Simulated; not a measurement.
# Pd2Tl4, r2SCAN: a self-consistent calculation at fixed positions

Program: an electronic-structure code (development build), plane waves with its own PAW datasets. The cell is a known structure type with other elements put in, at an estimated volume. It was generated, and needn't be a real material.

## Input

Lengths are in Å, energies in eV and positions fractional. Keys for the starting density, mixing and convergence are left out.

```yaml
crystal:
  lattice:
    - [0.0, 4.04847625, 4.04847625]
    - [4.04847625, 0.0, 4.04847625]
    - [4.04847625, 4.04847625, 0.0]
  atoms:
    - { symbol: Pd, position: [0.0, 0.0, 0.0] }
    - { symbol: Pd, position: [0.25, 0.25, 0.25] }
    - { symbol: Tl, position: [0.625, 0.625, 0.625] }
    - { symbol: Tl, position: [0.125, 0.625, 0.625] }
    - { symbol: Tl, position: [0.625, 0.625, 0.125] }
    - { symbol: Tl, position: [0.625, 0.125, 0.625] }
kpoints:
  mp_grid: { grid: [4, 4, 4], shift: [0.0, 0.0, 0.0] }
magnetization:
  spin_polarized: false
scf:
  occupations: { method: fermi_dirac }
  lower_state_search: "off"
hamiltonian:
  pseudopotentials: { kind: paw }
  xc: r2scan
basis:
  ecutwfc: 500
```

## Result

- Free energy: -59801.7642 eV per cell, -9966.9607 eV per atom (its zero depends on the PAW datasets)
- Energy extrapolated to zero smearing: -59801.6892 eV per cell
- Valence electrons: 88
- k-points at the start of the run: 8
- Spin: not polarised

Electrons near each atom are the smooth valence density's integral over a sphere (radii in Å: Pd 1.40, Tl 1.40). The spheres may overlap, only waves up to 11 Å⁻¹ are summed, and the values aren't ionic charges.

| Atom | Electrons |
|---|---|
| Pd 1 | 17.03 |
| Pd 2 | 17.03 |
| Tl 3 | 11.48 |
| Tl 4 | 11.48 |
| Tl 5 | 11.48 |
| Tl 6 | 11.48 |

Long-wave Fourier components of the smooth valence density, as its integral over the cell times exp(-iG·r), in electrons:

| h k l | d, Å | Re | Im |
|---|---|---|---|
| 0 0 1 | 4.675 | 1.20 | -1.20 |
| 0 1 0 | 4.675 | 1.20 | -1.20 |
| 1 0 0 | 4.675 | 1.20 | -1.20 |
| 1 1 1 | 4.675 | 1.20 | 1.20 |
| 0 1 -1 | 2.863 | 22.5 | 0.00 |
| 1 0 -1 | 2.863 | 22.5 | 0.00 |
| 1 1 2 | 2.863 | 22.5 | 0.00 |
| 1 2 1 | 2.863 | 22.5 | 0.00 |
| 1 -1 0 | 2.863 | 22.5 | 0.00 |
| 2 1 1 | 2.863 | 22.5 | 0.00 |
| 0 1 2 | 2.441 | 17.2 | 17.2 |
| 0 2 1 | 2.441 | 17.2 | 17.2 |
| 1 0 2 | 2.441 | 17.2 | 17.2 |
| 1 1 -1 | 2.441 | 17.2 | -17.2 |

This state isn't known to be the ground state.
